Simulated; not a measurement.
# PIr, PBE: a self-consistent calculation at fixed positions

Program: an electronic-structure code (development build), plane waves with its own PAW datasets. The cell is a known structure type with other elements put in, at an estimated volume. It was generated, and needn't be a real material.

## Input

Lengths are in Å, energies in eV and positions fractional. Keys for the starting density, mixing and convergence are left out.

```yaml
crystal:
  lattice:
    - [0.0, 2.540849, 2.540849]
    - [2.540849, 0.0, 2.540849]
    - [2.540849, 2.540849, 0.0]
  atoms:
    - { symbol: P, position: [0.25, 0.25, 0.25] }
    - { symbol: Ir, position: [0.0, 0.0, 0.0] }
kpoints:
  mp_grid: { grid: [6, 6, 6], shift: [0.0, 0.0, 0.0] }
magnetization:
  spin_polarized: false
scf:
  occupations: { method: gaussian, width: 0.0319 }
  lower_state_search: "off"
hamiltonian:
  pseudopotentials: { kind: paw }
  xc: pbe
basis:
  ecutwfc: 420
```

## Result

- Free energy: -12691.5304 eV per cell, -6345.7652 eV per atom (its zero depends on the PAW datasets)
- Energy extrapolated to zero smearing: -12691.5299 eV per cell
- Valence electrons: 22
- k-points at the start of the run: 16
- Spin: not polarised

Electrons near each atom are the smooth valence density's integral over a sphere (radii in Å: P 1.39, Ir 1.40). The spheres may overlap, only waves up to 11 Å⁻¹ are summed, and the values aren't ionic charges.

| Atom | Electrons |
|---|---|
| P 1 | 5.83 |
| Ir 2 | 16.59 |

Long-wave Fourier components of the smooth valence density, as its integral over the cell times exp(-iG·r), in electrons:

| h k l | d, Å | Re | Im |
|---|---|---|---|
| 0 0 1 | 2.934 | 9.72 | -1.67 |
| 0 1 0 | 2.934 | 9.72 | -1.67 |
| 1 0 0 | 2.934 | 9.72 | -1.67 |
| 1 1 1 | 2.934 | 9.72 | 1.67 |
| 0 1 1 | 2.541 | 7.14 | 0.00 |
| 1 0 1 | 2.541 | 7.14 | 0.00 |
| 1 1 0 | 2.541 | 7.14 | 0.00 |
| 1 2 1 | 1.797 | 4.66 | 0.00 |
| 2 1 1 | 1.797 | 4.66 | 0.00 |
| 0 1 -1 | 1.797 | 4.66 | 0.00 |
| 1 0 -1 | 1.797 | 4.66 | 0.00 |
| 1 1 2 | 1.797 | 4.66 | 0.00 |
| 1 -1 0 | 1.797 | 4.66 | 0.00 |
| 0 1 2 | 1.532 | 3.03 | -0.23 |

This state isn't known to be the ground state.
